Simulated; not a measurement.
# Ni2Si2W2, PBE: a self-consistent calculation at fixed positions

Program: an electronic-structure code (development build), plane waves with its own PAW datasets. The cell is a known structure type with other elements put in, at an estimated volume. It was generated, and needn't be a real material.

## Input

Lengths are in Å, energies in eV and positions fractional. Keys for the starting density, mixing and convergence are left out.

```yaml
crystal:
  lattice:
    - [3.560608, 0.0, 0.0]
    - [1.780304, -7.327138, 0.0]
    - [0.0, 0.0, -3.393909]
  atoms:
    - { symbol: Ni, position: [0.293, 0.414, 0.75] }
    - { symbol: Ni, position: [0.707, 0.586, 0.25] }
    - { symbol: Si, position: [0.46, 0.08, 0.75] }
    - { symbol: Si, position: [0.54, 0.92, 0.25] }
    - { symbol: W, position: [0.099, 0.802, 0.75] }
    - { symbol: W, position: [0.901, 0.198, 0.25] }
kpoints:
  mp_grid: { grid: [5, 3, 5], shift: [0.5, 0.0, 0.0] }
magnetization:
  spin_polarized: false
scf:
  occupations: { method: fermi_dirac }
  lower_state_search: "off"
hamiltonian:
  pseudopotentials: { kind: paw }
  xc: pbe
basis:
  ecutwfc: 420
```

## Result

- Free energy: -33717.7552 eV per cell, -5619.6259 eV per atom (its zero depends on the PAW datasets)
- Energy extrapolated to zero smearing: -33717.6655 eV per cell
- Valence electrons: 72
- k-points at the start of the run: 24
- Spin: not polarised

Electrons near each atom are the smooth valence density's integral over a sphere (radii in Å: Ni 1.38, Si 1.40, W 1.40). The spheres may overlap, only waves up to 11 Å⁻¹ are summed, and the values aren't ionic charges.

| Atom | Electrons |
|---|---|
| Ni 1 | 17.40 |
| Ni 2 | 17.40 |
| Si 3 | 4.51 |
| Si 4 | 4.51 |
| W 5 | 12.30 |
| W 6 | 12.30 |

Long-wave Fourier components of the smooth valence density, as its integral over the cell times exp(-iG·r), in electrons:

| h k l | d, Å | Re | Im |
|---|---|---|---|
| 0 1 0 | 7.327 | -15.7 | 0.00 |
| 0 2 0 | 3.664 | 1.75 | 0.00 |
| 1 0 0 | 3.460 | 2.99 | 0.00 |
| 1 1 0 | 3.460 | 2.99 | 0.00 |
| 0 1 1 | 3.080 | 1.11 | 0.00 |
| 0 1 -1 | 3.080 | -1.11 | 0.00 |
| 1 2 0 | 2.877 | 13.9 | 0.00 |
| 1 -1 0 | 2.877 | 13.9 | 0.00 |
| 0 2 1 | 2.490 | -27.8 | 0.00 |
| 0 2 -1 | 2.490 | 27.8 | 0.00 |
| 0 3 0 | 2.442 | -7.84 | 0.00 |
| 1 0 1 | 2.423 | 29.7 | 0.00 |
| 1 0 -1 | 2.423 | -29.7 | 0.00 |
| 1 1 1 | 2.423 | -29.7 | 0.00 |

This state isn't known to be the ground state.
